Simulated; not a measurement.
# Pd2Br4, a composed functional: a self-consistent calculation at fixed positions

Program: an electronic-structure code (development build), plane waves with its own PAW datasets. The cell is a known structure type with other elements put in, at an estimated volume. It was generated, and needn't be a real material.

## Input

Lengths are in Å, energies in eV and positions fractional. Keys for the starting density, mixing and convergence are left out.

```yaml
crystal:
  lattice:
    - [3.95599451, 0.0, 0.0]
    - [0.0, 3.4679854, 0.0]
    - [0.0, 0.0, 11.4215074]
  atoms:
    - { symbol: Pd, position: [0.0, 0.5, 0.0] }
    - { symbol: Pd, position: [0.5, 0.0, 0.5] }
    - { symbol: Br, position: [0.173, 0.0, 0.132] }
    - { symbol: Br, position: [0.327, 0.5, 0.632] }
    - { symbol: Br, position: [0.673, 0.5, 0.368] }
    - { symbol: Br, position: [0.827, 0.0, 0.868] }
kpoints:
  mp_grid: { grid: [5, 5, 2], shift: [0.0, 0.0, 0.5] }
magnetization:
  spin_polarized: false
scf:
  occupations: { method: gaussian, width: 0.0218 }
  lower_state_search: "off"
hamiltonian:
  pseudopotentials: { kind: paw }
  xc: { exchange: { slater: 0.88, b88: 0.12 }, correlation: pbe }
basis:
  ecutwfc: 420
```

## Result

- Free energy: -24318.9628 eV per cell, -4053.1605 eV per atom (its zero depends on the PAW datasets)
- Energy extrapolated to zero smearing: -24318.9628 eV per cell
- Valence electrons: 64
- k-points at the start of the run: 9
- Spin: not polarised

Electrons near each atom are the smooth valence density's integral over a sphere (radii in Å: Pd 1.40, Br 1.40). The spheres may overlap, only waves up to 11 Å⁻¹ are summed, and the values aren't ionic charges.

| Atom | Electrons |
|---|---|
| Pd 1 | 17.46 |
| Pd 2 | 17.46 |
| Br 3 | 6.12 |
| Br 4 | 6.12 |
| Br 5 | 6.12 |
| Br 6 | 6.12 |

Long-wave Fourier components of the smooth valence density, as the integral over the cell of the density times exp(-iG·r), in electrons:

| h k l | d, Å | Re | Im |
|---|---|---|---|
| 0 0 2 | 5.711 | 29.6 | 0.00 |
| 1 0 1 | 3.738 | 31.4 | 0.00 |
| 1 0 -1 | 3.738 | 31.4 | 0.00 |
| 0 1 1 | 3.318 | -16.0 | 0.00 |
| 0 1 -1 | 3.318 | -16.0 | 0.00 |
| 1 0 2 | 3.252 | -11.0 | 0.00 |
| 1 0 -2 | 3.252 | 11.0 | 0.00 |
| 0 0 4 | 2.855 | 12.3 | 0.00 |
| 1 0 3 | 2.743 | 18.0 | 0.00 |
| 1 0 -3 | 2.743 | 18.0 | 0.00 |
| 1 1 0 | 2.608 | -16.7 | 0.00 |
| 1 -1 0 | 2.608 | -16.7 | 0.00 |
| 0 1 3 | 2.564 | -26.5 | 0.00 |
| 0 1 -3 | 2.564 | -26.5 | 0.00 |

This state isn't known to be the ground state.
